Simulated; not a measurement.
# AsSc, PBE: a self-consistent calculation at fixed positions

Program: an electronic-structure code (development build), plane waves with its own PAW datasets. The cell is strained, with displaced atoms. It was generated, and needn't be a real material.

## Input

Lengths are in Å, energies in eV and positions fractional. Keys for the starting density, mixing and convergence are left out.

```yaml
crystal:
  lattice:
    - [-0.000556, 2.775853, 2.778653]
    - [2.782906, -0.00172, 2.779817]
    - [2.785621, 2.779731, -0.004434]
  atoms:
    - { symbol: As, position: [0.473339, 0.480501, 0.557118] }
    - { symbol: Sc, position: [0.087641, 0.99288, 0.984479] }
kpoints:
  mp_grid: { grid: [6, 6, 6], shift: [0.0, 0.0, 0.0] }
magnetization:
  spin_polarized: false
scf:
  occupations: { method: fermi_dirac }
  lower_state_search: "off"
hamiltonian:
  pseudopotentials: { kind: paw }
  xc: pbe
basis:
  ecutwfc: 420
```

## Result

- Free energy: -6994.2889 eV per cell, -3497.1444 eV per atom (its zero depends on the PAW datasets)
- Energy extrapolated to zero smearing: -6994.2873 eV per cell
- Valence electrons: 26
- k-points at the start of the run: 112
- Spin: not polarised

Electrons near each atom are the smooth valence density's integral over a sphere (radii in Å: As 1.40, Sc 1.40). The spheres may overlap, only waves up to 11 Å⁻¹ are summed, and the values aren't ionic charges.

| Atom | Electrons |
|---|---|
| As 1 | 14.28 |
| Sc 2 | 9.59 |

Long-wave Fourier components of the smooth valence density, as its integral over the cell times exp(-iG·r), in electrons:

| h k l | d, Å | Re | Im |
|---|---|---|---|
| 0 0 1 | 3.216 | -3.29 | 4.41 |
| 0 1 0 | 3.212 | -3.87 | -1.00 |
| 1 0 0 | 3.210 | -4.78 | -5.30 |
| 1 1 1 | 3.209 | -4.46 | -1.94 |
| 0 1 1 | 2.784 | 15.2 | -1.42 |
| 1 1 0 | 2.781 | 14.3 | -0.08 |
| 1 0 1 | 2.779 | 14.7 | -4.39 |
| 1 0 -1 | 1.969 | 9.23 | 1.11 |
| 0 1 -1 | 1.968 | 10.1 | 3.03 |
| 1 1 2 | 1.968 | 10.2 | -4.13 |
| 1 2 1 | 1.967 | 10.7 | -1.03 |
| 1 -1 0 | 1.966 | 10.3 | -1.93 |
| 2 1 1 | 1.964 | 9.23 | -2.56 |
| 0 1 2 | 1.680 | -1.80 | 4.02 |

This state isn't known to be the ground state.
